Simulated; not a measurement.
# CsHgN3O6, r2SCAN: a self-consistent calculation at fixed positions

Program: an electronic-structure code (development build), plane waves with its own PAW datasets. The cell is a known structure type with other elements put in, at an estimated volume. It was generated, and needn't be a real material.

## Input

Lengths are in Å, energies in eV and positions fractional. Keys for the starting density, mixing and convergence are left out.

```yaml
crystal:
  lattice:
    - [5.575063, 0.0, 0.0]
    - [0.0, 5.575063, 0.0]
    - [0.0, 0.0, 5.575063]
  atoms:
    - { symbol: Cs, position: [0.0, 0.0, 0.0] }
    - { symbol: Hg, position: [0.5, 0.5, 0.5] }
    - { symbol: "N", position: [0.0, 0.5, 0.5] }
    - { symbol: "N", position: [0.5, 0.0, 0.5] }
    - { symbol: "N", position: [0.5, 0.5, 0.0] }
    - { symbol: O, position: [0.0, 0.24, 0.5] }
    - { symbol: O, position: [0.0, 0.76, 0.5] }
    - { symbol: O, position: [0.5, 0.0, 0.24] }
    - { symbol: O, position: [0.5, 0.0, 0.76] }
    - { symbol: O, position: [0.24, 0.5, 0.0] }
    - { symbol: O, position: [0.76, 0.5, 0.0] }
kpoints:
  mp_grid: { grid: [3, 3, 3], shift: [0.0, 0.0, 0.0] }
magnetization:
  spin_polarized: false
scf:
  occupations: { method: fermi_dirac }
  lower_state_search: "off"
hamiltonian:
  pseudopotentials: { kind: paw }
  xc: r2scan
basis:
  ecutwfc: 500
```

## Result

- Free energy: -24053.3939 eV per cell, -2186.6722 eV per atom (its zero depends on the PAW datasets)
- Energy extrapolated to zero smearing: -24053.1425 eV per cell
- Valence electrons: 80
- k-points at the start of the run: 4
- Spin: not polarised

Electrons near each atom are the smooth valence density's integral over a sphere (radii in Å: Cs 1.40, Hg 1.40, N 1.02, O 0.95). The spheres may overlap, only waves up to 11 Å⁻¹ are summed, and the values aren't ionic charges.

| Atom | Electrons |
|---|---|
| Cs 1 | 6.70 |
| Hg 2 | 18.44 |
| N 3 | 4.85 |
| N 4 | 4.85 |
| N 5 | 4.85 |
| O 6 | 5.49 |
| O 7 | 5.49 |
| O 8 | 5.49 |
| O 9 | 5.49 |
| O 10 | 5.49 |
| O 11 | 5.49 |

Long-wave Fourier components of the smooth valence density, as its integral over the cell times exp(-iG·r), in electrons:

| h k l | d, Å | Re | Im |
|---|---|---|---|
| 0 0 1 | 5.575 | -14.5 | 0.00 |
| 0 1 0 | 5.575 | -14.5 | 0.00 |
| 1 0 0 | 5.575 | -14.5 | 0.00 |
| 0 1 1 | 3.942 | 6.01 | 0.00 |
| 0 1 -1 | 3.942 | 6.01 | 0.00 |
| 1 0 1 | 3.942 | 6.01 | 0.00 |
| 1 0 -1 | 3.942 | 6.01 | 0.00 |
| 1 1 0 | 3.942 | 6.01 | 0.00 |
| 1 -1 0 | 3.942 | 6.01 | 0.00 |
| 1 1 1 | 3.219 | -1.78 | 0.00 |
| 1 1 -1 | 3.219 | -1.78 | 0.00 |
| 1 -1 1 | 3.219 | -1.78 | 0.00 |
| 1 -1 -1 | 3.219 | -1.78 | 0.00 |
| 0 0 2 | 2.788 | 30.9 | 0.00 |

This state isn't known to be the ground state.
